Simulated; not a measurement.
# Pd2YbIn, r2SCAN: a self-consistent calculation at fixed positions

Program: an electronic-structure code (development build), plane waves with its own PAW datasets. The cell is a known structure type with other elements put in, at an estimated volume. It was generated, and needn't be a real material.

## Input

Lengths are in Å, energies in eV and positions fractional. Keys for the starting density, mixing and convergence are left out.

```yaml
crystal:
  lattice:
    - [0.0, 3.2842, 3.2842]
    - [3.2842, 0.0, 3.2842]
    - [3.2842, 3.2842, 0.0]
  atoms:
    - { symbol: Pd, position: [0.25, 0.25, 0.25] }
    - { symbol: Pd, position: [0.75, 0.75, 0.75] }
    - { symbol: Yb, position: [0.5, 0.5, 0.5] }
    - { symbol: In, position: [0.0, 0.0, 0.0] }
kpoints:
  mp_grid: { grid: [5, 5, 5], shift: [0.0, 0.0, 0.0] }
magnetization:
  spin_polarized: false
scf:
  occupations: { method: fermi_dirac, width: 0.0566 }
  lower_state_search: "off"
hamiltonian:
  pseudopotentials: { kind: paw }
  xc: r2scan
basis:
  ecutwfc: 500
```

## Result

- Free energy: -33392.1691 eV per cell, -8348.0423 eV per atom (its zero depends on the PAW datasets)
- Energy extrapolated to zero smearing: -33392.1359 eV per cell
- Valence electrons: 73
- k-points at the start of the run: 10
- Spin: not polarised

Electrons near each atom are the smooth valence density's integral over a sphere (radii in Å: Pd 1.40, Yb 1.40, In 1.40). The spheres may overlap, only waves up to 11 Å⁻¹ are summed, and the values aren't ionic charges.

| Atom | Electrons |
|---|---|
| Pd 1 | 17.42 |
| Pd 2 | 17.42 |
| Yb 3 | 22.26 |
| In 4 | 11.63 |

Long-wave Fourier components of the smooth valence density, as its integral over the cell times exp(-iG·r), in electrons:

| h k l | d, Å | Re | Im |
|---|---|---|---|
| 0 1 0 | 3.792 | -9.51 | 0.00 |
| 1 0 0 | 3.792 | -9.51 | 0.00 |
| 1 1 1 | 3.792 | -9.51 | 0.00 |
| 0 0 1 | 3.792 | -9.51 | 0.00 |
| 1 1 0 | 3.284 | 0.45 | 0.00 |
| 0 1 1 | 3.284 | 0.45 | 0.00 |
| 1 0 1 | 3.284 | 0.45 | 0.00 |
| 1 2 1 | 2.322 | 37.6 | 0.00 |
| 1 -1 0 | 2.322 | 37.6 | 0.00 |
| 2 1 1 | 2.322 | 37.6 | 0.00 |
| 0 1 -1 | 2.322 | 37.6 | 0.00 |
| 1 0 -1 | 2.322 | 37.6 | 0.00 |
| 1 1 2 | 2.322 | 37.6 | 0.00 |
| 0 2 1 | 1.980 | -7.10 | 0.00 |

This state isn't known to be the ground state.
